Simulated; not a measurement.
# KTiB2O6, PBE: a self-consistent calculation at fixed positions

Program: an electronic-structure code (development build), plane waves with its own PAW datasets. The cell is a known structure type with other elements put in, then strained and with its atoms displaced. It was generated, and needn't be a real material.

## Input

Lengths are in Å, energies in eV and positions fractional. Keys for the starting density, mixing and convergence are left out.

```yaml
crystal:
  lattice:
    - [2.576007, 4.271999, 0.053152]
    - [-2.429151, 4.187212, 0.034038]
    - [-2.45731, 1.422232, 5.356372]
  atoms:
    - { symbol: K, position: [0.004142, 0.975515, 0.001506] }
    - { symbol: Ti, position: [0.510625, 0.990324, 0.519801] }
    - { symbol: B, position: [0.769988, 0.452264, 0.296607] }
    - { symbol: B, position: [0.225269, 0.504384, 0.719088] }
    - { symbol: O, position: [0.088214, 0.288612, 0.303791] }
    - { symbol: O, position: [0.588051, 0.814577, 0.29104] }
    - { symbol: O, position: [0.579076, 0.369738, 0.281705] }
    - { symbol: O, position: [0.935338, 0.714013, 0.703843] }
    - { symbol: O, position: [0.367428, 0.200574, 0.733298] }
    - { symbol: O, position: [0.415458, 0.671809, 0.701091] }
kpoints:
  mp_grid: { grid: [4, 5, 4], shift: [0.5, 0.0, 0.5] }
magnetization:
  spin_polarized: false
scf:
  occupations: { method: fermi_dirac }
  lower_state_search: "off"
hamiltonian:
  pseudopotentials: { kind: paw }
  xc: pbe
basis:
  ecutwfc: 420
```

## Result

- Free energy: -7760.7336 eV per cell, -776.0734 eV per atom (its zero depends on the PAW datasets)
- Energy extrapolated to zero smearing: -7760.6730 eV per cell
- Valence electrons: 63
- k-points at the start of the run: 40
- Spin: not polarised

Electrons near each atom are the smooth valence density's integral over a sphere (radii in Å: K 1.40, Ti 1.40, B 1.15, O 0.95). The spheres may overlap, only waves up to 11 Å⁻¹ are summed, and the values aren't ionic charges.

| Atom | Electrons |
|---|---|
| K 1 | 7.86 |
| Ti 2 | 12.64 |
| B 3 | 5.61 |
| B 4 | 5.95 |
| O 5 | 5.85 |
| O 6 | 5.73 |
| O 7 | 6.01 |
| O 8 | 5.99 |
| O 9 | 6.02 |
| O 10 | 5.82 |

Long-wave Fourier components of the smooth valence density, as its integral over the cell times exp(-iG·r), in electrons:

| h k l | d, Å | Re | Im |
|---|---|---|---|
| 0 0 1 | 5.350 | -11.7 | 1.30 |
| 1 0 0 | 4.236 | -9.71 | -1.58 |
| 0 1 1 | 4.106 | -8.84 | 1.19 |
| 1 1 0 | 4.067 | -8.76 | -0.48 |
| 1 0 -1 | 3.812 | 5.45 | -0.86 |
| 1 1 1 | 3.772 | 4.47 | -0.34 |
| 0 1 0 | 3.744 | 6.52 | 1.58 |
| 1 0 1 | 2.981 | 20.9 | -0.11 |
| 0 1 2 | 2.921 | 23.0 | 0.13 |
| 1 1 -1 | 2.881 | 22.0 | 3.44 |
| 0 0 2 | 2.675 | -12.5 | -0.86 |
| 1 1 2 | 2.582 | 6.77 | 0.64 |
| 1 0 -2 | 2.567 | 6.13 | 0.58 |
| 0 1 -1 | 2.555 | 6.30 | -1.85 |

This state isn't known to be the ground state.
